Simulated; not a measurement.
# SeH, r2SCAN: a self-consistent calculation at fixed positions

Program: an electronic-structure code (development build), plane waves with its own PAW datasets. The cell is a known structure type with other elements put in, at an estimated volume. It was generated, and needn't be a real material.

## Input

Lengths are in Å, energies in eV and positions fractional. Keys for the starting density, mixing and convergence are left out.

```yaml
crystal:
  lattice:
    - [3.217342, 0.0, 0.0]
    - [0.0, 3.217342, 0.0]
    - [0.0, 0.0, 3.217342]
  atoms:
    - { symbol: Se, position: [0.0, 0.0, 0.0] }
    - { symbol: H, position: [0.5, 0.5, 0.5] }
kpoints:
  mp_grid: { grid: [6, 6, 6], shift: [0.5, 0.5, 0.5] }
magnetization:
  spin_polarized: false
scf:
  occupations: { method: fermi_dirac }
  lower_state_search: "off"
hamiltonian:
  pseudopotentials: { kind: paw }
  xc: r2scan
basis:
  ecutwfc: 500
```

## Result

- Free energy: -5491.1492 eV per cell, -2745.5746 eV per atom (its zero depends on the PAW datasets)
- Energy extrapolated to zero smearing: -5491.1346 eV per cell
- Valence electrons: 17
- k-points at the start of the run: 10
- Spin: not polarised

Electrons near each atom are the smooth valence density's integral over a sphere (radii in Å: Se 1.40, H 0.66). The spheres may overlap, only waves up to 11 Å⁻¹ are summed, and the values aren't ionic charges.

| Atom | Electrons |
|---|---|
| Se 1 | 14.46 |
| H 2 | 0.43 |

Long-wave Fourier components of the smooth valence density, as its integral over the cell times exp(-iG·r), in electrons:

| h k l | d, Å | Re | Im |
|---|---|---|---|
| 0 0 1 | 3.217 | 10.6 | 0.00 |
| 0 1 0 | 3.217 | 10.6 | 0.00 |
| 1 0 0 | 3.217 | 10.6 | 0.00 |
| 0 1 1 | 2.275 | 9.13 | 0.00 |
| 0 1 -1 | 2.275 | 9.13 | 0.00 |
| 1 0 1 | 2.275 | 9.13 | 0.00 |
| 1 0 -1 | 2.275 | 9.13 | 0.00 |
| 1 1 0 | 2.275 | 9.13 | 0.00 |
| 1 -1 0 | 2.275 | 9.13 | 0.00 |
| 1 1 1 | 1.857 | 6.94 | 0.00 |
| 1 1 -1 | 1.857 | 6.94 | 0.00 |
| 1 -1 1 | 1.857 | 6.94 | 0.00 |
| 1 -1 -1 | 1.857 | 6.94 | 0.00 |
| 0 0 2 | 1.609 | 6.38 | 0.00 |

This state isn't known to be the ground state.
